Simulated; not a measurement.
# Si4Pu2, r2SCAN: a self-consistent calculation at fixed positions

Program: an electronic-structure code (development build), plane waves with its own PAW datasets. The cell is a known structure type with other elements put in, at an estimated volume. It was generated, and needn't be a real material.

## Input

Lengths are in Å, energies in eV and positions fractional. Keys for the starting density, mixing and convergence are left out.

```yaml
crystal:
  lattice:
    - [0.0, 4.27120897, 0.0]
    - [4.27120897, 0.0, 0.0]
    - [2.13560449, 2.13560449, -6.65511626]
  atoms:
    - { symbol: Si, position: [0.414, 0.414, 0.172], spin: 0.0 }
    - { symbol: Si, position: [0.164, 0.664, 0.672], spin: 0.0 }
    - { symbol: Si, position: [0.336, 0.836, 0.328], spin: 0.0 }
    - { symbol: Si, position: [0.586, 0.586, 0.828], spin: 0.0 }
    - { symbol: Pu, position: [0.0, 0.0, 0.0], spin: 5.0 }
    - { symbol: Pu, position: [0.75, 0.25, 0.5], spin: 5.0 }
kpoints:
  mp_grid: { grid: [5, 5, 3], shift: [0.5, 0.5, 0.5] }
magnetization:
  spin_polarized: true
scf:
  occupations: { method: fermi_dirac, width: 0.0272 }
hamiltonian:
  pseudopotentials: { kind: paw }
  xc: r2scan
basis:
  ecutwfc: 500
```

## Result

- Free energy: -32716.4277 eV per cell, -5452.7379 eV per atom (its zero depends on the PAW datasets)
- Energy extrapolated to zero smearing: -32716.4231 eV per cell
- Valence electrons: 48
- k-points at the start of the run: 38 (the crystal's symmetry wasn't imposed)
- Spin: collinear
- Total spin moment of the cell: about 10.8 μB

Electrons near each atom are the smooth valence density's integral over a sphere (radii in Å: Si 1.40, Pu 1.40). The spheres may overlap, only waves up to 11 Å⁻¹ are summed, and the values aren't ionic charges. The spin moments are the program's own, from other spheres that don't overlap.

| Atom | Electrons | Spin moment, μB |
|---|---|---|
| Si 1 | 3.64 | -0.05 |
| Si 2 | 3.64 | -0.05 |
| Si 3 | 3.64 | -0.05 |
| Si 4 | 3.64 | -0.05 |
| Pu 5 | 13.26 | 5.02 |
| Pu 6 | 13.26 | 5.02 |

Long-wave Fourier components of the smooth valence density, as the integral over the cell of the density times exp(-iG·r), in electrons:

| h k l | d, Å | Re | Im |
|---|---|---|---|
| 0 1 1 | 4.067 | 6.77 | 6.76 |
| 1 0 1 | 4.067 | 6.76 | -6.77 |
| 0 1 0 | 4.067 | 6.77 | -6.77 |
| 1 0 0 | 4.067 | 6.77 | 6.77 |
| 0 0 2 | 3.328 | 13.6 | 0.00 |
| 0 1 2 | 3.077 | 7.80 | -7.76 |
| 1 0 2 | 3.077 | 7.76 | 7.80 |
| 0 1 -1 | 3.077 | 7.76 | 7.79 |
| 1 0 -1 | 3.077 | 7.79 | -7.76 |
| 1 1 2 | 2.750 | 14.7 | 0.01 |
| 1 -1 1 | 2.750 | 14.7 | 0.00 |
| 1 -1 -1 | 2.750 | 14.7 | 0.00 |
| 1 1 0 | 2.750 | 14.7 | 0.01 |
| 0 1 3 | 2.259 | 5.17 | 5.13 |

This state isn't known to be the ground state. An open f shell has many self-consistent states, and a run often ends in a higher one.
